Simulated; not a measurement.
# Sb2Na2Ti2O, a composed functional: a self-consistent calculation at fixed positions

Program: an electronic-structure code (development build), plane waves with its own PAW datasets. The cell matches entry 1521710 of the Crystallography Open Database, at 1.040 times its volume per atom.

## Input

Lengths are in Å, energies in eV and positions fractional. Keys for the starting density, mixing and convergence are left out.

```yaml
crystal:
  lattice:
    - [-2.10351178, 2.10351178, 8.38746602]
    - [2.10351178, -2.10351178, 8.38746602]
    - [2.10351178, 2.10351178, -8.38746602]
  atoms:
    - { symbol: Sb, position: [0.12149, 0.12149, 0.0] }
    - { symbol: Sb, position: [0.87851, 0.87851, 0.0] }
    - { symbol: Na, position: [0.3188, 0.3188, 0.0] }
    - { symbol: Na, position: [0.6812, 0.6812, 0.0] }
    - { symbol: Ti, position: [0.5, 0.0, 0.5] }
    - { symbol: Ti, position: [0.0, 0.5, 0.5] }
    - { symbol: O, position: [0.5, 0.5, 0.0] }
kpoints:
  mp_grid: { grid: [5, 5, 6], shift: [0.0, 0.0, 0.0] }
magnetization:
  spin_polarized: false
scf:
  occupations: { method: gaussian, width: 0.0563 }
  lower_state_search: "off"
hamiltonian:
  pseudopotentials: { kind: paw }
  xc: { exchange: rpw86, correlation: lda }
basis:
  ecutwfc: 420
```

## Result

- Free energy: -21873.7994 eV per cell, -3124.8285 eV per atom (its zero depends on the PAW datasets)
- Energy extrapolated to zero smearing: -21873.7957 eV per cell
- Valence electrons: 78
- k-points at the start of the run: 48
- Spin: not polarised

Electrons near each atom are the smooth valence density's integral over a sphere (radii in Å: Sb 1.40, Na 1.40, Ti 1.40, O 0.95). The spheres may overlap, only waves up to 11 Å⁻¹ are summed, and the values aren't ionic charges.

| Atom | Electrons |
|---|---|
| Sb 1 | 13.32 |
| Sb 2 | 13.32 |
| Na 3 | 8.27 |
| Na 4 | 8.27 |
| Ti 5 | 10.96 |
| Ti 6 | 10.96 |
| O 7 | 5.74 |

Long-wave Fourier components of the smooth valence density, as its integral over the cell times exp(-iG·r), in electrons:

| h k l | d, Å | Re | Im |
|---|---|---|---|
| 1 1 -1 | 8.387 | 18.2 | 0.00 |
| 2 2 -2 | 4.194 | -1.60 | 0.00 |
| 0 1 0 | 4.081 | 4.75 | 0.00 |
| 0 1 -1 | 4.081 | 4.75 | 0.00 |
| 1 0 0 | 4.081 | 4.75 | 0.00 |
| 1 0 -1 | 4.081 | 4.75 | 0.00 |
| 1 2 -2 | 3.362 | -4.31 | 0.00 |
| 1 2 -1 | 3.362 | -4.31 | 0.00 |
| 2 1 -2 | 3.362 | -4.31 | 0.00 |
| 2 1 -1 | 3.362 | -4.31 | 0.00 |
| 0 0 1 | 2.975 | 21.0 | 0.00 |
| 1 -1 0 | 2.975 | 21.0 | 0.00 |
| 0 2 -1 | 2.804 | -17.2 | 0.00 |
| 1 1 0 | 2.804 | -17.2 | 0.00 |

This state isn't known to be the ground state.
